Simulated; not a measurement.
# Ag4Be8, a composed functional: a self-consistent calculation at fixed positions

Program: an electronic-structure code (development build), plane waves with its own PAW datasets. The cell is a slab in vacuum. It was generated, and needn't be a real material.

## Input

Lengths are in Å, energies in eV and positions fractional. Keys for the starting density, mixing and convergence are left out.

```yaml
crystal:
  lattice:
    - [4.438316, 0.0, 0.0]
    - [0.131224, 4.320193, 0.0]
    - [0.0, 0.0, 17.080499]
  atoms:
    - { symbol: Ag, position: [0.318483, 0.704036, 0.113203] }
    - { symbol: Ag, position: [0.817141, 0.251451, 0.305908] }
    - { symbol: Ag, position: [0.281107, 0.153546, 0.017247] }
    - { symbol: Ag, position: [0.781846, 0.711774, 0.212955] }
    - { symbol: Be, position: [0.074532, 0.189945, 0.155233] }
    - { symbol: Be, position: [0.563992, 0.743739, 0.34557] }
    - { symbol: Be, position: [0.555489, 0.1771, 0.168498] }
    - { symbol: Be, position: [0.043737, 0.707398, 0.33389] }
    - { symbol: Be, position: [0.822915, 0.432439, 0.066067] }
    - { symbol: Be, position: [0.291613, 0.955906, 0.256122] }
    - { symbol: Be, position: [0.77079, 0.985369, 0.067406] }
    - { symbol: Be, position: [0.308767, 0.455751, 0.251797] }
kpoints:
  mp_grid: { grid: [4, 4, 1], shift: [0.0, 0.5, 0.0] }
magnetization:
  spin_polarized: false
scf:
  occupations: { method: fermi_dirac }
  lower_state_search: "off"
hamiltonian:
  pseudopotentials: { kind: paw }
  xc: { exchange: { rpbe: 0.19, pbe: 0.81 }, correlation: pbe }
basis:
  ecutwfc: 420
```

## Result

- Free energy: -31105.8872 eV per cell, -2592.1573 eV per atom (its zero depends on the PAW datasets)
- Energy extrapolated to zero smearing: -31105.8132 eV per cell
- Valence electrons: 92
- k-points at the start of the run: 8
- Spin: not polarised

Electrons near each atom are the smooth valence density's integral over a sphere (radii in Å: Ag 1.40, Be 1.31). The spheres may overlap, only waves up to 11 Å⁻¹ are summed, and the values aren't ionic charges.

| Atom | Electrons |
|---|---|
| Ag 1 | 18.35 |
| Ag 2 | 18.31 |
| Ag 3 | 18.10 |
| Ag 4 | 18.48 |
| Be 5 | 2.22 |
| Be 6 | 1.85 |
| Be 7 | 2.31 |
| Be 8 | 2.15 |
| Be 9 | 1.94 |
| Be 10 | 2.31 |
| Be 11 | 2.10 |
| Be 12 | 2.25 |

Long-wave Fourier components of the smooth valence density, as its integral over the cell times exp(-iG·r), in electrons:

| h k l | d, Å | Re | Im |
|---|---|---|---|
| 0 0 1 | 17.081 | 34.1 | -62.0 |
| 0 0 2 | 8.540 | -13.7 | -20.4 |
| 0 0 3 | 5.694 | 11.8 | 1.13 |
| 1 0 0 | 4.436 | -0.04 | 0.11 |
| 0 1 0 | 4.320 | 1.31 | 1.33 |
| 1 0 1 | 4.294 | 7.09 | -28.9 |
| 1 0 -1 | 4.294 | -24.3 | -21.1 |
| 0 0 4 | 4.270 | 10.3 | -16.2 |
| 0 1 1 | 4.188 | 13.3 | 9.79 |
| 0 1 -1 | 4.188 | -2.86 | -0.12 |
| 1 0 2 | 3.937 | -27.3 | -27.2 |
| 1 0 -2 | 3.937 | 7.55 | -45.0 |
| 0 1 2 | 3.855 | 34.1 | -8.74 |
| 0 1 -2 | 3.855 | -13.0 | -14.3 |

This state isn't known to be the ground state.
